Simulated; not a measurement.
# S3SeLa2K2, r2SCAN: a self-consistent calculation at fixed positions

Program: an electronic-structure code (development build), plane waves with its own PAW datasets. The cell is a crystal's, with a point defect. It was generated, and needn't be a real material.

## Input

Lengths are in Å, energies in eV and positions fractional. Keys for the starting density, mixing and convergence are left out.

```yaml
crystal:
  lattice:
    - [6.609415, 3.823677, 0.006257]
    - [-2.198985, 3.816482, 0.005409]
    - [-2.200335, 1.282085, 7.55655]
  atoms:
    - { symbol: S, position: [0.109746, 0.659834, 0.699271] }
    - { symbol: S, position: [0.616292, 0.178314, 0.756182] }
    - { symbol: Se, position: [0.413799, 0.850689, 0.293487] }
    - { symbol: S, position: [0.822234, 0.42331, 0.302819] }
    - { symbol: La, position: [0.261477, 0.29254, 0.438551] }
    - { symbol: La, position: [0.70238, 0.719656, 0.525312] }
    - { symbol: K, position: [0.967514, 0.120637, 0.949957] }
    - { symbol: K, position: [0.505268, 0.509605, 0.998925] }
kpoints:
  mp_grid: { grid: [3, 4, 3], shift: [0.0, 0.5, 0.0] }
magnetization:
  spin_polarized: true
scf:
  occupations: { method: fermi_dirac }
hamiltonian:
  pseudopotentials: { kind: paw }
  xc: r2scan
total_charge: 1
basis:
  ecutwfc: 500
```

## Result

- Free energy: -23828.8562 eV per cell, -2978.6070 eV per atom (its zero depends on the PAW datasets)
- Energy extrapolated to zero smearing: -23828.7841 eV per cell
- Valence electrons: 73
- k-points at the start of the run: 18
- Spin: collinear
- Total spin moment of the cell: about 0.9 μB

Electrons near each atom are the smooth valence density's integral over a sphere (radii in Å: S 1.32, Se 1.40, La 1.40, K 1.40). The spheres may overlap, only waves up to 11 Å⁻¹ are summed, and the values aren't ionic charges. The spin moments are the program's own, from other spheres that don't overlap.

| Atom | Electrons | Spin moment, μB |
|---|---|---|
| S 1 | 5.10 | 0.40 |
| S 2 | 5.31 | 0.06 |
| Se 3 | 15.31 | 0.02 |
| S 4 | 5.18 | 0.26 |
| La 5 | 8.03 | 0.00 |
| La 6 | 8.21 | 0.00 |
| K 7 | 7.84 | 0.00 |
| K 8 | 7.84 | 0.01 |

Long-wave Fourier components of the smooth valence density, as its integral over the cell times exp(-iG·r), in electrons:

| h k l | d, Å | Re | Im |
|---|---|---|---|
| 0 0 1 | 7.555 | -9.00 | -8.37 |
| 1 0 0 | 7.532 | -13.9 | -1.06 |
| 1 0 -1 | 5.835 | 11.3 | -8.62 |
| 1 0 1 | 4.943 | -3.98 | 14.3 |
| 0 1 1 | 4.231 | 7.70 | -10.3 |
| 0 1 0 | 4.226 | -0.82 | 4.57 |
| 0 0 2 | 3.777 | -0.18 | 12.7 |
| 2 0 0 | 3.766 | 6.35 | 6.38 |
| 1 1 0 | 3.763 | 1.74 | -13.5 |
| 1 -1 -1 | 3.760 | 0.24 | -4.13 |
| 1 0 -2 | 3.624 | 0.83 | 7.35 |
| 1 1 1 | 3.622 | 0.04 | 5.91 |
| 2 0 -1 | 3.616 | -0.94 | 0.68 |
| 1 -1 0 | 3.612 | -1.21 | 6.72 |

This state isn't known to be the ground state.
